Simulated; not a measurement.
# Ni4Yb2, a composed functional: a self-consistent calculation at fixed positions

Program: an electronic-structure code (development build), plane waves with its own PAW datasets. The cell is a known structure type with other elements put in, then strained and with its atoms displaced. It was generated, and needn't be a real material.

## Input

Lengths are in Å, energies in eV and positions fractional. Keys for the starting density, mixing and convergence are left out.

```yaml
crystal:
  lattice:
    - [0.003649, 3.600037, 3.544519]
    - [3.652213, 0.047727, 3.500441]
    - [3.641957, 3.545702, 0.057984]
  atoms:
    - { symbol: Ni, position: [0.59556, 0.642785, 0.630657] }
    - { symbol: Ni, position: [0.119324, 0.646455, 0.599623] }
    - { symbol: Ni, position: [0.633585, 0.618966, 0.108617] }
    - { symbol: Ni, position: [0.608268, 0.127535, 0.633948] }
    - { symbol: Yb, position: [0.013375, 0.97883, 0.007303] }
    - { symbol: Yb, position: [0.276969, 0.230228, 0.230315] }
kpoints:
  mp_grid: { grid: [3, 3, 3], shift: [0, 0, 0] }
magnetization:
  spin_polarized: false
scf:
  occupations: { method: fermi_dirac }
hamiltonian:
  pseudopotentials: { kind: paw }
  xc: { exchange: pbesol, correlation: pbesol, exx: { coeff: 0.235 } }
basis:
  ecutwfc: 420
```

## Result

The hybrid ran on the mesh above. Its free energy and density were then corrected to a 4×5×5 mesh, by adding the change that a PBEsol run showed between the two meshes.

- Free energy: -50659.4488 eV per cell, -8443.2415 eV per atom (its zero depends on the PAW datasets)
- Valence electrons: 120
- k-points at the start of the run: 14
- Spin: not polarised

Electrons near each atom are the smooth valence density's integral over a sphere (radii in Å: Ni 1.38, Yb 1.40). The spheres may overlap, only waves up to 11 Å⁻¹ are summed, and the values aren't ionic charges.

| Atom | Electrons |
|---|---|
| Ni 1 | 17.83 |
| Ni 2 | 17.81 |
| Ni 3 | 17.82 |
| Ni 4 | 17.83 |
| Yb 5 | 22.29 |
| Yb 6 | 22.29 |

Long-wave Fourier components of the smooth valence density, as its integral over the cell times exp(-iG·r), in electrons:

| h k l | d, Å | Re | Im |
|---|---|---|---|
| 1 1 1 | 4.155 | -2.51 | -4.12 |
| 1 0 0 | 4.149 | -7.89 | -1.19 |
| 0 1 0 | 4.079 | 1.86 | 7.26 |
| 0 0 1 | 4.063 | 0.20 | 2.19 |
| 0 1 1 | 3.645 | -2.34 | -2.92 |
| 1 0 1 | 3.548 | -0.80 | -1.63 |
| 1 1 0 | 3.492 | 0.99 | 1.60 |
| 1 -1 0 | 2.545 | 28.3 | -8.60 |
| 1 1 2 | 2.540 | 29.2 | 2.39 |
| 1 2 1 | 2.527 | 29.0 | 6.29 |
| 2 1 1 | 2.526 | 29.6 | -4.35 |
| 1 0 -1 | 2.517 | 28.6 | 3.39 |
| 0 1 -1 | 2.454 | 28.1 | -1.60 |
| 1 2 2 | 2.191 | 32.9 | -27.1 |

This state isn't known to be the ground state.
